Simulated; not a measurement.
# Se2Fe2O2As2, a composed functional: a self-consistent calculation at fixed positions

Program: an electronic-structure code (development build), plane waves with its own PAW datasets. The cell is a known structure type with other elements put in, at an estimated volume. It was generated, and needn't be a real material.

## Input

Lengths are in Å, energies in eV and positions fractional. Keys for the starting density, mixing and convergence are left out.

```yaml
crystal:
  lattice:
    - [3.90621, 0.0, 0.0]
    - [0.0, 3.90621, 0.0]
    - [0.0, 0.0, 8.425063]
  atoms:
    - { symbol: Se, position: [0.25, 0.25, 0.1399] }
    - { symbol: Se, position: [0.75, 0.75, 0.8601] }
    - { symbol: Fe, position: [0.75, 0.25, 0.5] }
    - { symbol: Fe, position: [0.25, 0.75, 0.5] }
    - { symbol: O, position: [0.75, 0.25, 0.0] }
    - { symbol: O, position: [0.25, 0.75, 0.0] }
    - { symbol: As, position: [0.25, 0.25, 0.6565] }
    - { symbol: As, position: [0.75, 0.75, 0.3435] }
kpoints:
  mp_grid: { grid: [3, 3, 2], shift: [0, 0, 0] }
magnetization:
  spin_polarized: false
scf:
  occupations: { method: fermi_dirac }
hamiltonian:
  pseudopotentials: { kind: paw }
  xc:
    exchange: hjs_pbesol
    correlation: pbesol
    exx: { coeff: 0.232, omega: 0.21 }
basis:
  ecutwfc: 420
```

## Result

The hybrid ran on the mesh above. Its free energy and density were then corrected to a 5×5×2 mesh, by adding the change that a PBEsol run showed between the two meshes.

- Free energy: -30549.4678 eV per cell, -3818.6835 eV per atom (its zero depends on the PAW datasets)
- Valence electrons: 106
- k-points at the start of the run: 6
- Spin: not polarised

Electrons near each atom are the smooth valence density's integral over a sphere (radii in Å: Se 1.40, Fe 1.40, O 0.95, As 1.40). The spheres may overlap, only waves up to 11 Å⁻¹ are summed, and the values aren't ionic charges.

| Atom | Electrons |
|---|---|
| Se 1 | 14.51 |
| Se 2 | 14.51 |
| Fe 3 | 15.97 |
| Fe 4 | 15.97 |
| O 5 | 5.41 |
| O 6 | 5.41 |
| As 7 | 14.22 |
| As 8 | 14.22 |

Long-wave Fourier components of the smooth valence density, as its integral over the cell times exp(-iG·r), in electrons:

| h k l | d, Å | Re | Im |
|---|---|---|---|
| 0 0 1 | 8.425 | -15.5 | 0.00 |
| 0 0 2 | 4.213 | 23.0 | 0.00 |
| 0 1 1 | 3.544 | 0.29 | 0.00 |
| 0 1 -1 | 3.544 | -0.29 | 0.00 |
| 1 0 1 | 3.544 | 0.29 | 0.00 |
| 1 0 -1 | 3.544 | -0.29 | 0.00 |
| 0 1 2 | 2.864 | -38.2 | 0.00 |
| 0 1 -2 | 2.864 | 38.2 | 0.00 |
| 1 0 2 | 2.864 | -38.2 | 0.00 |
| 1 0 -2 | 2.864 | 38.2 | 0.00 |
| 0 0 3 | 2.808 | -12.9 | 0.00 |
| 1 1 0 | 2.762 | -9.09 | 0.00 |
| 1 -1 0 | 2.762 | 9.09 | 0.00 |
| 1 1 1 | 2.625 | -15.4 | 0.00 |

This state isn't known to be the ground state.
